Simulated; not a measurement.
# Be8B2, PBE: a self-consistent calculation at fixed positions

Program: an electronic-structure code (development build), plane waves with its own PAW datasets. The cell is strained, with displaced atoms. It was generated, and needn't be a real material.

## Input

Lengths are in Å, energies in eV and positions fractional. Keys for the starting density, mixing and convergence are left out.

```yaml
crystal:
  lattice:
    - [3.283016, -0.016502, -0.033003]
    - [-0.016502, 3.252114, -0.048822]
    - [-0.069062, -0.102164, 7.13578]
  atoms:
    - { symbol: Be, position: [0.032253, 0.005107, 0.984855] }
    - { symbol: Be, position: [0.599986, 0.475241, 0.972651] }
    - { symbol: Be, position: [0.028774, 0.4765, 0.454185] }
    - { symbol: Be, position: [0.520364, 0.004339, 0.519016] }
    - { symbol: B, position: [0.025693, 0.43413, 0.180883] }
    - { symbol: B, position: [0.510901, 0.975427, 0.821749] }
    - { symbol: Be, position: [0.927458, 0.097025, 0.291224] }
    - { symbol: Be, position: [0.517396, 0.484927, 0.30125] }
    - { symbol: Be, position: [0.575761, 0.482656, 0.700223] }
    - { symbol: Be, position: [0.022076, 0.013531, 0.691612] }
kpoints:
  mp_grid: { grid: [6, 6, 3], shift: [0.5, 0.0, 0.5] }
magnetization:
  spin_polarized: false
scf:
  occupations: { method: fermi_dirac }
  lower_state_search: "off"
hamiltonian:
  pseudopotentials: { kind: paw }
  xc: pbe
basis:
  ecutwfc: 420
```

## Result

- Free energy: -1050.0620 eV per cell, -105.0062 eV per atom (its zero depends on the PAW datasets)
- Energy extrapolated to zero smearing: -1050.0434 eV per cell
- Valence electrons: 22
- k-points at the start of the run: 54
- Spin: not polarised

Electrons near each atom are the smooth valence density's integral over a sphere (radii in Å: Be 1.31, B 1.15). The spheres may overlap, only waves up to 11 Å⁻¹ are summed, and the values aren't ionic charges.

| Atom | Electrons |
|---|---|
| Be 1 | 2.46 |
| Be 2 | 2.48 |
| Be 3 | 2.78 |
| Be 4 | 2.56 |
| B 5 | 3.45 |
| B 6 | 3.35 |
| Be 7 | 3.34 |
| Be 8 | 2.90 |
| Be 9 | 2.81 |
| Be 10 | 2.72 |

Long-wave Fourier components of the smooth valence density, as its integral over the cell times exp(-iG·r), in electrons:

| h k l | d, Å | Re | Im |
|---|---|---|---|
| 0 0 1 | 7.132 | 0.27 | 0.05 |
| 0 0 2 | 3.566 | -1.99 | 0.68 |
| 1 0 0 | 3.282 | 0.16 | 0.83 |
| 0 1 0 | 3.251 | 0.00 | -1.52 |
| 1 0 -1 | 3.005 | 0.35 | 2.98 |
| 0 1 -1 | 2.992 | 1.31 | -2.85 |
| 1 0 1 | 2.959 | -0.12 | -2.84 |
| 0 1 1 | 2.926 | -1.02 | 2.78 |
| 1 0 -2 | 2.439 | 0.21 | 1.42 |
| 0 1 -2 | 2.439 | 0.44 | -0.65 |
| 1 0 2 | 2.392 | -0.23 | -1.46 |
| 0 0 3 | 2.377 | -0.97 | 0.25 |
| 0 1 2 | 2.368 | -0.16 | 1.32 |
| 1 -1 0 | 2.322 | -0.93 | 0.72 |

This state isn't known to be the ground state.
